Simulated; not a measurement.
# Si4Na2, PBE: a self-consistent calculation at fixed positions

Program: an electronic-structure code (development build), plane waves with its own PAW datasets. The system is an isolated atom, molecule or cluster in a periodic box.

## Input

Lengths are in Å, energies in eV and positions fractional. Keys for the starting density, mixing and convergence are left out.

```yaml
crystal:
  lattice:
    - [12.155217, 0.0, 0.0]
    - [0.0, 11.725422, 0.0]
    - [0.0, 0.0, 12.195927]
  atoms:
    - { symbol: Si, position: [0.605963089, 0.508274966, 0.518647191], spin: 0.3333 }
    - { symbol: Si, position: [0.594217078, 0.428333078, 0.348243311], spin: 0.3333 }
    - { symbol: Na, position: [0.407057989, 0.521244936, 0.651756689], spin: 0.3333 }
    - { symbol: Si, position: [0.652339396, 0.619825765, 0.365052696], spin: 0.3333 }
    - { symbol: Na, position: [0.347660604, 0.380174235, 0.426011175], spin: 0.3333 }
    - { symbol: Si, position: [0.473550151, 0.575409238, 0.399716398], spin: 0.3333 }
kpoints:
  mp_grid: { grid: [1, 1, 1], shift: [0.0, 0.0, 0.0] }
magnetization:
  spin_polarized: true
scf:
  occupations: { method: fermi_dirac }
hamiltonian:
  pseudopotentials: { kind: paw }
  xc: pbe
basis:
  ecutwfc: 420
```

## Result

- Free energy: -5509.4245 eV per cell, -918.2374 eV per atom (its zero depends on the PAW datasets)
- Energy extrapolated to zero smearing: -5509.3491 eV per cell
- Valence electrons: 34
- k-points at the start of the run: 1
- Spin: collinear
- Total spin moment of the cell: about 1.9 μB

Electrons near each atom are the smooth valence density's integral over a sphere (radii in Å: Si 1.40, Na 1.40). The spheres may overlap, only waves up to 11 Å⁻¹ are summed, and the values aren't ionic charges. The spin moments are the program's own, from other spheres that don't overlap.

| Atom | Electrons | Spin moment, μB |
|---|---|---|
| Si 1 | 3.41 | 0.17 |
| Si 2 | 3.36 | 0.17 |
| Na 3 | 8.17 | 0.02 |
| Si 4 | 3.32 | 0.10 |
| Na 5 | 8.20 | 0.01 |
| Si 6 | 3.46 | 0.12 |

Long-wave Fourier components of the smooth valence density, as its integral over the cell times exp(-iG·r), in electrons:

| h k l | d, Å | Re | Im |
|---|---|---|---|
| 0 0 1 | 12.196 | -24.2 | -4.78 |
| 1 0 0 | 12.155 | -24.2 | -4.44 |
| 0 1 0 | 11.725 | -28.0 | -1.71 |
| 1 0 1 | 8.609 | 20.7 | 6.17 |
| 1 0 -1 | 8.609 | 13.3 | 1.77 |
| 0 1 1 | 8.453 | 17.9 | 4.10 |
| 0 1 -1 | 8.453 | 21.7 | 0.18 |
| 1 1 0 | 8.439 | 15.6 | 4.54 |
| 1 -1 0 | 8.439 | 25.1 | 3.39 |
| 1 1 1 | 6.940 | -12.2 | -1.54 |
| 1 1 -1 | 6.940 | -7.83 | -6.54 |
| 1 -1 1 | 6.940 | -23.2 | -5.68 |
| 1 -1 -1 | 6.940 | -13.5 | 1.07 |
| 0 0 2 | 6.098 | 4.76 | 6.72 |

This state isn't known to be the ground state.
